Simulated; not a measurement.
# CsBa2, r2SCAN: a self-consistent calculation at fixed positions

Program: an electronic-structure code (development build), plane waves with its own PAW datasets. The system is an isolated atom, molecule or cluster in a periodic box.

## Input

Lengths are in Å, energies in eV and positions fractional. Keys for the starting density, mixing and convergence are left out.

```yaml
crystal:
  lattice:
    - [13.51901, 0.0, 0.0]
    - [0.0, 13.51901, 0.0]
    - [0.0, 0.0, 13.51901]
  atoms:
    - { symbol: Cs, position: [0.5, 0.5, 0.5] }
    - { symbol: Ba, position: [0.657069032, 0.657069032, 0.342930968] }
    - { symbol: Ba, position: [0.657069032, 0.342930968, 0.657069032] }
kpoints:
  mp_grid: { grid: [1, 1, 1], shift: [0.0, 0.0, 0.0] }
magnetization:
  spin_polarized: false
scf:
  occupations: { method: fermi_dirac, width: 0.0891 }
  lower_state_search: "off"
hamiltonian:
  pseudopotentials: { kind: paw }
  xc: r2scan
total_charge: -1
basis:
  ecutwfc: 500
```

## Result

- Free energy: -17611.3003 eV per cell, -5870.4334 eV per atom (its zero depends on the PAW datasets)
- Energy extrapolated to zero smearing: -17611.2014 eV per cell
- Valence electrons: 30
- k-points at the start of the run: 1
- Spin: not polarised

Electrons near each atom are the smooth valence density's integral over a sphere (radii in Å: Cs 1.40, Ba 1.40). The spheres may overlap, only waves up to 11 Å⁻¹ are summed, and the values aren't ionic charges.

| Atom | Electrons |
|---|---|
| Cs 1 | 6.70 |
| Ba 2 | 7.28 |
| Ba 3 | 7.28 |

Long-wave Fourier components of the smooth valence density, as its integral over the cell times exp(-iG·r), in electrons:

| h k l | d, Å | Re | Im |
|---|---|---|---|
| 0 0 1 | 13.519 | -18.9 | 0.00 |
| 0 1 0 | 13.519 | -18.9 | 0.00 |
| 1 0 0 | 13.519 | -18.9 | 15.9 |
| 0 1 1 | 9.559 | 25.5 | 0.00 |
| 0 1 -1 | 9.559 | 0.83 | 0.00 |
| 1 0 1 | 9.559 | 13.1 | -8.17 |
| 1 0 -1 | 9.559 | 13.1 | -8.17 |
| 1 1 0 | 9.559 | 13.1 | -8.17 |
| 1 -1 0 | 9.559 | 13.1 | -8.17 |
| 1 1 1 | 7.805 | -16.4 | 13.6 |
| 1 1 -1 | 7.805 | -3.65 | -4.99 |
| 1 -1 1 | 7.805 | -3.65 | -4.99 |
| 1 -1 -1 | 7.805 | -16.4 | 13.6 |
| 0 0 2 | 6.760 | 0.92 | 0.00 |

This state isn't known to be the ground state.
